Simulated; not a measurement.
# ZrRb2Cl6Si, PBE: a self-consistent calculation at fixed positions

Program: an electronic-structure code (development build), plane waves with its own PAW datasets. The cell is a crystal's, with a point defect. It was generated, and needn't be a real material.

## Input

Lengths are in Å, energies in eV and positions fractional. Keys for the starting density, mixing and convergence are left out.

```yaml
crystal:
  lattice:
    - [-0.244208, 5.21742, 5.011485]
    - [4.963747, -0.124971, 4.892248]
    - [4.986563, 5.120999, -0.147787]
  atoms:
    - { symbol: Zr, position: [0.981903, 0.968503, 0.019565] }
    - { symbol: Rb, position: [0.29175, 0.288142, 0.221981] }
    - { symbol: Rb, position: [0.7739, 0.726438, 0.732746] }
    - { symbol: Cl, position: [0.773297, 0.191763, 0.268588] }
    - { symbol: Cl, position: [0.251922, 0.794773, 0.165088] }
    - { symbol: Cl, position: [0.232539, 0.761567, 0.752698] }
    - { symbol: Cl, position: [0.753662, 0.244204, 0.775583] }
    - { symbol: Cl, position: [0.2692, 0.244112, 0.726275] }
    - { symbol: Cl, position: [0.782683, 0.747287, 0.246959] }
    - { symbol: Si, position: [0.667797, 0.463299, 0.429843] }
kpoints:
  mp_grid: { grid: [3, 3, 3], shift: [0.0, 0.0, 0.5] }
magnetization:
  spin_polarized: false
scf:
  occupations: { method: fermi_dirac }
  lower_state_search: "off"
hamiltonian:
  pseudopotentials: { kind: paw }
  xc: pbe
basis:
  ecutwfc: 420
```

## Result

- Free energy: -17841.6575 eV per cell, -1784.1658 eV per atom (its zero depends on the PAW datasets)
- Energy extrapolated to zero smearing: -17841.5838 eV per cell
- Valence electrons: 76
- k-points at the start of the run: 14
- Spin: not polarised

Electrons near each atom are the smooth valence density's integral over a sphere (radii in Å: Zr 1.40, Rb 1.40, Cl 1.28, Si 1.40). The spheres may overlap, only waves up to 11 Å⁻¹ are summed, and the values aren't ionic charges.

| Atom | Electrons |
|---|---|
| Zr 1 | 10.65 |
| Rb 2 | 7.45 |
| Rb 3 | 7.44 |
| Cl 4 | 6.36 |
| Cl 5 | 6.37 |
| Cl 6 | 6.27 |
| Cl 7 | 6.31 |
| Cl 8 | 6.21 |
| Cl 9 | 6.65 |
| Si 10 | 3.38 |

Long-wave Fourier components of the smooth valence density, as its integral over the cell times exp(-iG·r), in electrons:

| h k l | d, Å | Re | Im |
|---|---|---|---|
| 1 0 0 | 6.084 | 9.51 | 3.22 |
| 0 0 1 | 5.938 | 10.0 | -1.37 |
| 0 1 0 | 5.892 | 8.45 | 1.41 |
| 1 1 1 | 5.707 | 13.8 | 2.41 |
| 1 0 1 | 5.228 | 9.90 | -4.27 |
| 0 1 1 | 5.088 | 9.19 | 2.05 |
| 1 1 0 | 5.020 | 8.86 | 5.50 |
| 1 -1 0 | 3.728 | 9.61 | -5.08 |
| 1 0 -1 | 3.672 | 7.48 | -3.31 |
| 0 1 -1 | 3.634 | 10.4 | 4.72 |
| 2 1 1 | 3.608 | 7.98 | -0.42 |
| 1 1 2 | 3.570 | 11.2 | -0.49 |
| 1 2 1 | 3.483 | 8.97 | -1.16 |
| 2 0 1 | 3.181 | 7.75 | 0.57 |

This state isn't known to be the ground state.
